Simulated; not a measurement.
# TeCu2Bi2O6, PBE: a self-consistent calculation at fixed positions

Program: an electronic-structure code (development build), plane waves with its own PAW datasets. The cell is a known structure type with other elements put in, at an estimated volume. It was generated, and needn't be a real material.

## Input

Lengths are in Å, energies in eV and positions fractional. Keys for the starting density, mixing and convergence are left out.

```yaml
crystal:
  lattice:
    - [2.996087, 4.555172, 0.0]
    - [2.996087, -4.555172, 0.0]
    - [2.510498, 0.0, -5.70825]
  atoms:
    - { symbol: Te, position: [0.0, 0.0, 0.0] }
    - { symbol: Cu, position: [0.66475, 0.33525, 0.0] }
    - { symbol: Cu, position: [0.33525, 0.66475, 0.0] }
    - { symbol: Bi, position: [0.18392, 0.81608, 0.5] }
    - { symbol: Bi, position: [0.81608, 0.18392, 0.5] }
    - { symbol: O, position: [0.3568, 0.0304, 0.7879] }
    - { symbol: O, position: [0.9696, 0.6432, 0.2121] }
    - { symbol: O, position: [0.6432, 0.9696, 0.2121] }
    - { symbol: O, position: [0.0304, 0.3568, 0.7879] }
    - { symbol: O, position: [0.7574, 0.7574, 0.836] }
    - { symbol: O, position: [0.2426, 0.2426, 0.164] }
kpoints:
  mp_grid: { grid: [4, 4, 3], shift: [0.5, 0.5, 0.5] }
magnetization:
  spin_polarized: false
scf:
  occupations: { method: fermi_dirac, width: 0.0197 }
  lower_state_search: "off"
hamiltonian:
  pseudopotentials: { kind: paw }
  xc: pbe
basis:
  ecutwfc: 420
```

## Result

- Free energy: -48419.2069 eV per cell, -4401.7461 eV per atom (its zero depends on the PAW datasets)
- Energy extrapolated to zero smearing: -48419.2064 eV per cell
- Valence electrons: 120
- k-points at the start of the run: 16
- Spin: not polarised

Electrons near each atom are the smooth valence density's integral over a sphere (radii in Å: Te 1.40, Cu 1.40, Bi 1.40, O 0.95). The spheres may overlap, only waves up to 11 Å⁻¹ are summed, and the values aren't ionic charges.

| Atom | Electrons |
|---|---|
| Te 1 | 14.64 |
| Cu 2 | 18.58 |
| Cu 3 | 18.58 |
| Bi 4 | 12.63 |
| Bi 5 | 12.63 |
| O 6 | 5.67 |
| O 7 | 5.67 |
| O 8 | 5.67 |
| O 9 | 5.67 |
| O 10 | 5.64 |
| O 11 | 5.64 |

Long-wave Fourier components of the smooth valence density, as its integral over the cell times exp(-iG·r), in electrons:

| h k l | d, Å | Re | Im |
|---|---|---|---|
| 0 0 1 | 5.708 | 34.9 | 0.00 |
| 0 1 0 | 4.699 | 8.31 | 0.00 |
| 1 0 0 | 4.699 | 8.31 | 0.00 |
| 1 -1 0 | 4.555 | -17.7 | 0.00 |
| 0 1 1 | 4.461 | -11.6 | 0.00 |
| 1 0 1 | 4.461 | -11.6 | 0.00 |
| 1 -1 1 | 3.561 | 10.8 | 0.00 |
| 1 -1 -1 | 3.561 | 10.8 | 0.00 |
| 0 1 -1 | 3.136 | -12.1 | 0.00 |
| 1 0 -1 | 3.136 | -12.1 | 0.00 |
| 1 1 1 | 2.985 | 25.4 | 0.00 |
| 0 1 2 | 2.928 | -6.31 | 0.00 |
| 1 0 2 | 2.928 | -6.31 | 0.00 |
| 0 0 2 | 2.854 | 32.8 | 0.00 |

This state isn't known to be the ground state.
